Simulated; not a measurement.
# YRh2Si2, r2SCAN: a self-consistent calculation at fixed positions

Program: an electronic-structure code (development build), plane waves with its own PAW datasets. The cell is a known structure type with other elements put in, at an estimated volume. It was generated, and needn't be a real material.

## Input

Lengths are in Å, energies in eV and positions fractional. Keys for the starting density, mixing and convergence are left out.

```yaml
crystal:
  lattice:
    - [0.0, 4.149943, 0.0]
    - [4.149943, 0.0, 0.0]
    - [2.074971, 2.074971, -4.950756]
  atoms:
    - { symbol: "Y", position: [0.0, 0.0, 0.0] }
    - { symbol: Rh, position: [0.75, 0.25, 0.5] }
    - { symbol: Rh, position: [0.25, 0.75, 0.5] }
    - { symbol: Si, position: [0.375, 0.375, 0.25] }
    - { symbol: Si, position: [0.625, 0.625, 0.75] }
kpoints:
  mp_grid: { grid: [5, 5, 4], shift: [0.0, 0.0, 0.0] }
magnetization:
  spin_polarized: false
scf:
  occupations: { method: gaussian, width: 0.1278 }
  lower_state_search: "off"
hamiltonian:
  pseudopotentials: { kind: paw }
  xc: r2scan
basis:
  ecutwfc: 500
```

## Result

- Free energy: -17974.2724 eV per cell, -3594.8545 eV per atom (its zero depends on the PAW datasets)
- Energy extrapolated to zero smearing: -17974.2597 eV per cell
- Valence electrons: 53
- k-points at the start of the run: 33
- Spin: not polarised

Electrons near each atom are the smooth valence density's integral over a sphere (radii in Å: Y 1.40, Rh 1.40, Si 1.40). The spheres may overlap, only waves up to 11 Å⁻¹ are summed, and the values aren't ionic charges.

| Atom | Electrons |
|---|---|
| Y 1 | 8.77 |
| Rh 2 | 16.53 |
| Rh 3 | 16.53 |
| Si 4 | 3.78 |
| Si 5 | 3.78 |

Long-wave Fourier components of the smooth valence density, as its integral over the cell times exp(-iG·r), in electrons:

| h k l | d, Å | Re | Im |
|---|---|---|---|
| 0 0 1 | 4.951 | -20.5 | 0.00 |
| 0 1 0 | 3.827 | 4.03 | 0.00 |
| 0 1 1 | 3.827 | 4.03 | 0.00 |
| 1 0 0 | 3.827 | 4.03 | 0.00 |
| 1 0 1 | 3.827 | 4.03 | 0.00 |
| 1 1 1 | 2.934 | -14.1 | 0.00 |
| 1 -1 0 | 2.934 | -14.1 | 0.00 |
| 0 1 -1 | 2.583 | 5.17 | 0.00 |
| 0 1 2 | 2.583 | 5.17 | 0.00 |
| 1 0 2 | 2.583 | 5.17 | 0.00 |
| 1 0 -1 | 2.583 | 5.17 | 0.00 |
| 1 1 0 | 2.524 | 22.2 | 0.00 |
| 1 -1 1 | 2.524 | 22.2 | 0.00 |
| 1 -1 -1 | 2.524 | 22.2 | 0.00 |

This state isn't known to be the ground state.
